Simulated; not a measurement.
# Mg2S2, r2SCAN: a self-consistent calculation at fixed positions

Program: an electronic-structure code (development build), plane waves with its own PAW datasets. The cell is strained, with displaced atoms. It was generated, and needn't be a real material.

## Input

Lengths are in Å, energies in eV and positions fractional. Keys for the starting density, mixing and convergence are left out.

```yaml
crystal:
  lattice:
    - [-2.609331, 5.267236, 2.589778]
    - [2.614903, -0.01518, 2.625711]
    - [2.597137, 2.626228, 0.002586]
  atoms:
    - { symbol: Mg, position: [0.994328, 0.012847, 0.995625] }
    - { symbol: Mg, position: [0.503563, 0.475534, 0.003767] }
    - { symbol: S, position: [0.260044, 0.758602, 0.505273] }
    - { symbol: S, position: [0.746461, 0.251189, 0.505113] }
kpoints:
  mp_grid: { grid: [3, 6, 6], shift: [0.5, 0.0, 0.0] }
magnetization:
  spin_polarized: false
scf:
  occupations: { method: fermi_dirac }
  lower_state_search: "off"
hamiltonian:
  pseudopotentials: { kind: paw }
  xc: r2scan
basis:
  ecutwfc: 500
```

## Result

- Free energy: -5671.0881 eV per cell, -1417.7720 eV per atom (its zero depends on the PAW datasets)
- Energy extrapolated to zero smearing: -5671.0881 eV per cell
- Valence electrons: 32
- k-points at the start of the run: 56
- Spin: not polarised

Electrons near each atom are the smooth valence density's integral over a sphere (radii in Å: Mg 1.40, S 1.32). The spheres may overlap, only waves up to 11 Å⁻¹ are summed, and the values aren't ionic charges.

| Atom | Electrons |
|---|---|
| Mg 1 | 8.89 |
| Mg 2 | 8.99 |
| S 3 | 5.48 |
| S 4 | 5.51 |

Long-wave Fourier components of the smooth valence density, as its integral over the cell times exp(-iG·r), in electrons:

| h k l | d, Å | Re | Im |
|---|---|---|---|
| 1 0 0 | 6.029 | -0.44 | 0.50 |
| 1 0 1 | 3.169 | 0.24 | 0.77 |
| 0 1 0 | 3.168 | 0.19 | -1.70 |
| 0 1 1 | 3.146 | -0.10 | -1.31 |
| 1 -1 0 | 3.042 | 8.45 | -0.49 |
| 1 1 1 | 3.019 | 8.64 | 1.13 |
| 0 0 1 | 3.015 | 8.65 | 0.21 |
| 2 0 0 | 3.015 | 8.65 | 0.42 |
| 2 0 1 | 2.634 | 17.4 | -0.10 |
| 1 1 0 | 2.615 | 17.2 | 0.37 |
| 1 -1 -1 | 2.604 | 17.1 | -0.25 |
| 2 -1 0 | 2.415 | 0.25 | 2.24 |
| 2 1 1 | 2.402 | 0.37 | -0.48 |
| 1 0 -1 | 2.387 | 0.13 | 0.03 |

This state isn't known to be the ground state.
